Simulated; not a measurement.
# CoGe, a composed functional: a self-consistent calculation at fixed positions

Program: an electronic-structure code (development build), plane waves with its own PAW datasets. The cell is a known structure type with other elements put in, then strained and with its atoms displaced. It was generated, and needn't be a real material.

## Input

Lengths are in Å, energies in eV and positions fractional. Keys for the starting density, mixing and convergence are left out.

```yaml
crystal:
  lattice:
    - [2.934433, 0.003006, -0.002804]
    - [0.003006, 2.942612, 0.005501]
    - [-0.002804, 0.005501, 2.929239]
  atoms:
    - { symbol: Co, position: [0.029758, 0.990427, 0.991793] }
    - { symbol: Ge, position: [0.496071, 0.502873, 0.488644] }
kpoints:
  mp_grid: { grid: [4, 4, 4], shift: [0, 0, 0] }
magnetization:
  spin_polarized: false
scf:
  occupations: { method: fermi_dirac }
hamiltonian:
  pseudopotentials: { kind: paw }
  xc: { preset: r2scan0, exx: 0.345 }
basis:
  ecutwfc: 500
```

## Result

The hybrid ran on the mesh above. Its free energy and density were then corrected to a 6×6×6 mesh, by adding the change that an r2SCAN run showed between the two meshes.

- Free energy: -9427.6004 eV per cell, -4713.8002 eV per atom (its zero depends on the PAW datasets)
- Valence electrons: 31
- k-points at the start of the run: 36
- Spin: not polarised

Electrons near each atom are the smooth valence density's integral over a sphere (radii in Å: Co 1.39, Ge 1.40). The spheres may overlap, only waves up to 11 Å⁻¹ are summed, and the values aren't ionic charges.

| Atom | Electrons |
|---|---|
| Co 1 | 17.20 |
| Ge 2 | 13.28 |

Long-wave Fourier components of the smooth valence density, as its integral over the cell times exp(-iG·r), in electrons:

| h k l | d, Å | Re | Im |
|---|---|---|---|
| 0 1 0 | 2.943 | 3.06 | 0.94 |
| 1 0 0 | 2.934 | 2.88 | -2.60 |
| 0 0 1 | 2.929 | 3.10 | -0.03 |
| 1 1 0 | 2.080 | 17.4 | -1.21 |
| 0 1 1 | 2.080 | 17.4 | 1.51 |
| 1 -1 0 | 2.076 | 17.1 | -2.11 |
| 1 0 -1 | 2.075 | 17.2 | -2.71 |
| 0 1 -1 | 2.072 | 17.4 | -0.58 |
| 1 0 1 | 2.071 | 17.3 | -0.63 |
| 1 1 1 | 1.697 | 1.87 | -1.11 |
| 1 -1 -1 | 1.697 | 1.51 | -2.24 |
| 1 1 -1 | 1.695 | 1.75 | -1.05 |
| 1 -1 1 | 1.690 | 1.75 | -2.31 |
| 0 2 0 | 1.471 | 12.4 | 0.63 |

A later search on this cell and these settings reached a state 33 meV per atom lower, so the state above isn't the ground state.
